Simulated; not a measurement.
# O2Bi2F2Ca2Mg, PBE: a self-consistent calculation at fixed positions

Program: an electronic-structure code (development build), plane waves with its own PAW datasets. The cell is a crystal's, with a point defect. It was generated, and needn't be a real material.

## Input

Lengths are in Å, energies in eV and positions fractional. Keys for the starting density, mixing and convergence are left out.

```yaml
crystal:
  lattice:
    - [2.798786, 2.75329, 0.070374]
    - [2.859143, -2.813647, -0.021626]
    - [-0.123598, -0.233261, -14.32275]
  atoms:
    - { symbol: O, position: [0.267952, 0.252383, 0.999962] }
    - { symbol: O, position: [0.753766, 0.746132, 0.004961] }
    - { symbol: Bi, position: [0.247783, 0.752015, 0.906226] }
    - { symbol: Bi, position: [0.735934, 0.259821, 0.099923] }
    - { symbol: F, position: [0.262216, 0.253971, 0.505153] }
    - { symbol: F, position: [0.752555, 0.744428, 0.504874] }
    - { symbol: Ca, position: [0.247283, 0.756749, 0.603815] }
    - { symbol: Ca, position: [0.736462, 0.249211, 0.396696] }
    - { symbol: Mg, position: [0.271512, 0.715355, 0.198196] }
kpoints:
  mp_grid: { grid: [5, 5, 2], shift: [0.0, 0.5, 0.0] }
magnetization:
  spin_polarized: false
scf:
  occupations: { method: fermi_dirac }
hamiltonian:
  pseudopotentials: { kind: paw }
  xc: pbe
total_charge: 2
basis:
  ecutwfc: 420
```

## Result

- Free energy: -33117.2823 eV per cell, -3679.6980 eV per atom (its zero depends on the PAW datasets)
- Energy extrapolated to zero smearing: -33117.2155 eV per cell
- Valence electrons: 84
- k-points at the start of the run: 26
- Spin: not polarised

Electrons near each atom are the smooth valence density's integral over a sphere (radii in Å: O 0.95, Bi 1.40, F 0.96, Ca 1.40, Mg 1.40). The spheres may overlap, only waves up to 11 Å⁻¹ are summed, and the values aren't ionic charges.

| Atom | Electrons |
|---|---|
| O 1 | 5.51 |
| O 2 | 5.50 |
| Bi 3 | 12.45 |
| Bi 4 | 12.60 |
| F 5 | 6.67 |
| F 6 | 6.67 |
| Ca 7 | 8.23 |
| Ca 8 | 8.20 |
| Mg 9 | 8.70 |

Long-wave Fourier components of the smooth valence density, as its integral over the cell times exp(-iG·r), in electrons:

| h k l | d, Å | Re | Im |
|---|---|---|---|
| 0 0 1 | 14.315 | 9.58 | -9.48 |
| 0 0 2 | 7.158 | 31.4 | -7.14 |
| 0 0 3 | 4.772 | -9.38 | 5.73 |
| 0 1 0 | 4.011 | -2.46 | 7.60 |
| 1 0 0 | 3.924 | -3.07 | -7.66 |
| 0 1 1 | 3.873 | -12.8 | 4.81 |
| 0 1 -1 | 3.851 | 10.8 | 0.47 |
| 1 0 -1 | 3.819 | -12.5 | -4.60 |
| 1 0 1 | 3.750 | 11.1 | -0.68 |
| 0 0 4 | 3.579 | -0.84 | 6.30 |
| 0 1 2 | 3.516 | 0.46 | -3.76 |
| 1 0 -2 | 3.494 | -1.00 | 4.39 |
| 0 1 -2 | 3.482 | 0.92 | -6.60 |
| 1 0 2 | 3.390 | 0.33 | 6.10 |

This state isn't known to be the ground state.
